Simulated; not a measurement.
# IrS6Rb2, PBE: a self-consistent calculation at fixed positions

Program: an electronic-structure code (development build), plane waves with its own PAW datasets. The cell is a known structure type with other elements put in, at an estimated volume. It was generated, and needn't be a real material.

## Input

Lengths are in Å, energies in eV and positions fractional. Keys for the starting density, mixing and convergence are left out.

```yaml
crystal:
  lattice:
    - [0.0, 4.749711, 4.749711]
    - [4.749711, 0.0, 4.749711]
    - [4.749711, 4.749711, 0.0]
  atoms:
    - { symbol: Ir, position: [0.0, 0.0, 0.0] }
    - { symbol: S, position: [0.7603, 0.2397, 0.2397] }
    - { symbol: S, position: [0.2397, 0.7603, 0.2397] }
    - { symbol: S, position: [0.2397, 0.7603, 0.7603] }
    - { symbol: S, position: [0.7603, 0.2397, 0.7603] }
    - { symbol: S, position: [0.2397, 0.2397, 0.7603] }
    - { symbol: S, position: [0.7603, 0.7603, 0.2397] }
    - { symbol: Rb, position: [0.25, 0.25, 0.25] }
    - { symbol: Rb, position: [0.75, 0.75, 0.75] }
kpoints:
  mp_grid: { grid: [4, 4, 4], shift: [0.0, 0.0, 0.0] }
magnetization:
  spin_polarized: false
scf:
  occupations: { method: fermi_dirac }
  lower_state_search: "off"
hamiltonian:
  pseudopotentials: { kind: paw }
  xc: pbe
basis:
  ecutwfc: 420
```

## Result

- Free energy: -23882.1749 eV per cell, -2653.5750 eV per atom (its zero depends on the PAW datasets)
- Energy extrapolated to zero smearing: -23881.9587 eV per cell
- Valence electrons: 71
- k-points at the start of the run: 8
- Spin: not polarised

Electrons near each atom are the smooth valence density's integral over a sphere (radii in Å: Ir 1.40, S 1.32, Rb 1.40). The spheres may overlap, only waves up to 11 Å⁻¹ are summed, and the values aren't ionic charges.

| Atom | Electrons |
|---|---|
| Ir 1 | 16.50 |
| S 2 | 5.19 |
| S 3 | 5.19 |
| S 4 | 5.19 |
| S 5 | 5.19 |
| S 6 | 5.19 |
| S 7 | 5.19 |
| Rb 8 | 7.50 |
| Rb 9 | 7.50 |

Long-wave Fourier components of the smooth valence density, as its integral over the cell times exp(-iG·r), in electrons:

| h k l | d, Å | Re | Im |
|---|---|---|---|
| 0 0 1 | 5.484 | 15.9 | 0.00 |
| 0 1 0 | 5.484 | 15.9 | 0.00 |
| 1 0 0 | 5.484 | 15.9 | 0.00 |
| 1 1 1 | 5.484 | 15.9 | 0.00 |
| 0 1 1 | 4.750 | 9.36 | 0.00 |
| 1 0 1 | 4.750 | 9.36 | 0.00 |
| 1 1 0 | 4.750 | 9.36 | 0.00 |
| 1 2 1 | 3.359 | 14.3 | 0.00 |
| 2 1 1 | 3.359 | 14.3 | 0.00 |
| 0 1 -1 | 3.359 | 14.3 | 0.00 |
| 1 0 -1 | 3.359 | 14.3 | 0.00 |
| 1 1 2 | 3.359 | 14.3 | 0.00 |
| 1 -1 0 | 3.359 | 14.3 | 0.00 |
| 0 1 2 | 2.864 | 9.12 | 0.00 |

This state isn't known to be the ground state.
